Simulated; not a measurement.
# Na4Ag, a composed functional: a self-consistent calculation at fixed positions

Program: an electronic-structure code (development build), plane waves with its own PAW datasets. The system is an isolated atom, molecule or cluster in a periodic box.

## Input

Lengths are in Å, energies in eV and positions fractional. Keys for the starting density, mixing and convergence are left out.

```yaml
crystal:
  lattice:
    - [12.532464, 0.0, 0.0]
    - [0.0, 10.913861, 0.0]
    - [0.0, 0.0, 12.355402]
  atoms:
    - { symbol: Na, position: [0.53660272, 0.570167838, 0.534558388] }
    - { symbol: Na, position: [0.305981246, 0.452893755, 0.439060502] }
    - { symbol: Na, position: [0.694018754, 0.648639539, 0.316866366] }
    - { symbol: Na, position: [0.666782217, 0.351360461, 0.689633799] }
    - { symbol: Ag, position: [0.513965738, 0.421954021, 0.310366201] }
kpoints:
  mp_grid: { grid: [1, 1, 1], shift: [0.0, 0.0, 0.0] }
magnetization:
  spin_polarized: false
scf:
  occupations: { method: fermi_dirac }
  lower_state_search: "off"
hamiltonian:
  pseudopotentials: { kind: paw }
  xc:
    exchange: { pbe: { weight: 1.0, kappa: 0.858, mu: 0.1677 } }
    correlation: { pbe: { weight: 1.0, beta: 0.0751 } }
total_charge: 1
basis:
  ecutwfc: 420
```

## Result

- Free energy: -13459.2732 eV per cell, -2691.8546 eV per atom (its zero depends on the PAW datasets)
- Energy extrapolated to zero smearing: -13459.1544 eV per cell
- Valence electrons: 54
- k-points at the start of the run: 1
- Spin: not polarised

Electrons near each atom are the smooth valence density's integral over a sphere (radii in Å: Na 1.40, Ag 1.40). The spheres may overlap, only waves up to 11 Å⁻¹ are summed, and the values aren't ionic charges.

| Atom | Electrons |
|---|---|
| Na 1 | 8.19 |
| Na 2 | 8.13 |
| Na 3 | 8.11 |
| Na 4 | 8.13 |
| Ag 5 | 17.89 |

Long-wave Fourier components of the smooth valence density, as its integral over the cell times exp(-iG·r), in electrons:

| h k l | d, Å | Re | Im |
|---|---|---|---|
| 1 0 0 | 12.533 | -37.3 | 11.0 |
| 0 0 1 | 12.355 | -29.9 | -18.4 |
| 0 1 0 | 10.914 | -42.3 | -7.54 |
| 1 0 1 | 8.799 | 18.8 | 13.6 |
| 1 0 -1 | 8.799 | 21.7 | -16.2 |
| 1 1 0 | 8.230 | 27.6 | 2.12 |
| 1 -1 0 | 8.230 | 33.2 | -11.6 |
| 0 1 1 | 8.180 | 27.1 | 17.6 |
| 0 1 -1 | 8.180 | 22.0 | -14.2 |
| 1 1 1 | 6.850 | -8.85 | -4.34 |
| 1 1 -1 | 6.850 | -19.2 | 0.63 |
| 1 -1 1 | 6.850 | -21.9 | -23.8 |
| 1 -1 -1 | 6.850 | -18.0 | 23.6 |
| 2 0 0 | 6.266 | 8.33 | -13.5 |

This state isn't known to be the ground state.
